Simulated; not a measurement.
# Na4Mg2Pb2, PBE: a self-consistent calculation at fixed positions

Program: an electronic-structure code (development build), plane waves with its own PAW datasets. The cell is strained, with displaced atoms. It was generated, and needn't be a real material.

## Input

Lengths are in Å, energies in eV and positions fractional. Keys for the starting density, mixing and convergence are left out.

```yaml
crystal:
  lattice:
    - [5.176157, 0.001717, 0.036623]
    - [-2.586591, 4.382289, -0.062619]
    - [0.072895, -0.101832, 10.134154]
  atoms:
    - { symbol: Na, position: [0.329847, 0.64351, 0.56373] }
    - { symbol: Na, position: [0.641386, 0.360066, 0.092566] }
    - { symbol: Na, position: [0.295298, 0.680138, 0.95445] }
    - { symbol: Na, position: [0.698254, 0.27482, 0.416874] }
    - { symbol: Mg, position: [0.917932, 0.97302, 0.265458] }
    - { symbol: Mg, position: [0.995045, 0.949604, 0.746322] }
    - { symbol: Pb, position: [0.296318, 0.674061, 0.276056] }
    - { symbol: Pb, position: [0.60049, 0.199988, 0.711647] }
kpoints:
  mp_grid: { grid: [4, 4, 2], shift: [0.0, 0.5, 0.0] }
magnetization:
  spin_polarized: false
scf:
  occupations: { method: fermi_dirac }
  lower_state_search: "off"
hamiltonian:
  pseudopotentials: { kind: paw }
  xc: pbe
basis:
  ecutwfc: 420
```

## Result

- Free energy: -33606.2094 eV per cell, -4200.7762 eV per atom (its zero depends on the PAW datasets)
- Energy extrapolated to zero smearing: -33606.1891 eV per cell
- Valence electrons: 84
- k-points at the start of the run: 16
- Spin: not polarised

Electrons near each atom are the smooth valence density's integral over a sphere (radii in Å: Na 1.40, Mg 1.40, Pb 1.40). The spheres may overlap, only waves up to 11 Å⁻¹ are summed, and the values aren't ionic charges.

| Atom | Electrons |
|---|---|
| Na 1 | 8.34 |
| Na 2 | 8.24 |
| Na 3 | 8.24 |
| Na 4 | 8.37 |
| Mg 5 | 8.87 |
| Mg 6 | 8.83 |
| Pb 7 | 12.19 |
| Pb 8 | 12.15 |

Long-wave Fourier components of the smooth valence density, as its integral over the cell times exp(-iG·r), in electrons:

| h k l | d, Å | Re | Im |
|---|---|---|---|
| 0 0 1 | 10.132 | -6.41 | -3.37 |
| 0 0 2 | 5.066 | -18.3 | -2.13 |
| 1 0 0 | 4.458 | -9.02 | -0.40 |
| 1 -1 0 | 4.455 | -17.1 | 2.69 |
| 0 1 0 | 4.383 | 0.40 | 2.78 |
| 1 -1 1 | 4.112 | 11.6 | -3.81 |
| 1 0 1 | 4.084 | 0.82 | -4.44 |
| 1 0 -1 | 4.078 | 1.01 | -0.25 |
| 0 1 -1 | 4.052 | -8.17 | -4.34 |
| 1 -1 -1 | 4.045 | -3.56 | -5.39 |
| 0 1 1 | 3.993 | 2.74 | 10.7 |
| 1 -1 2 | 3.383 | -18.2 | -0.32 |
| 0 0 3 | 3.377 | 12.9 | -1.21 |
| 1 0 2 | 3.350 | -9.59 | 1.68 |

This state isn't known to be the ground state.
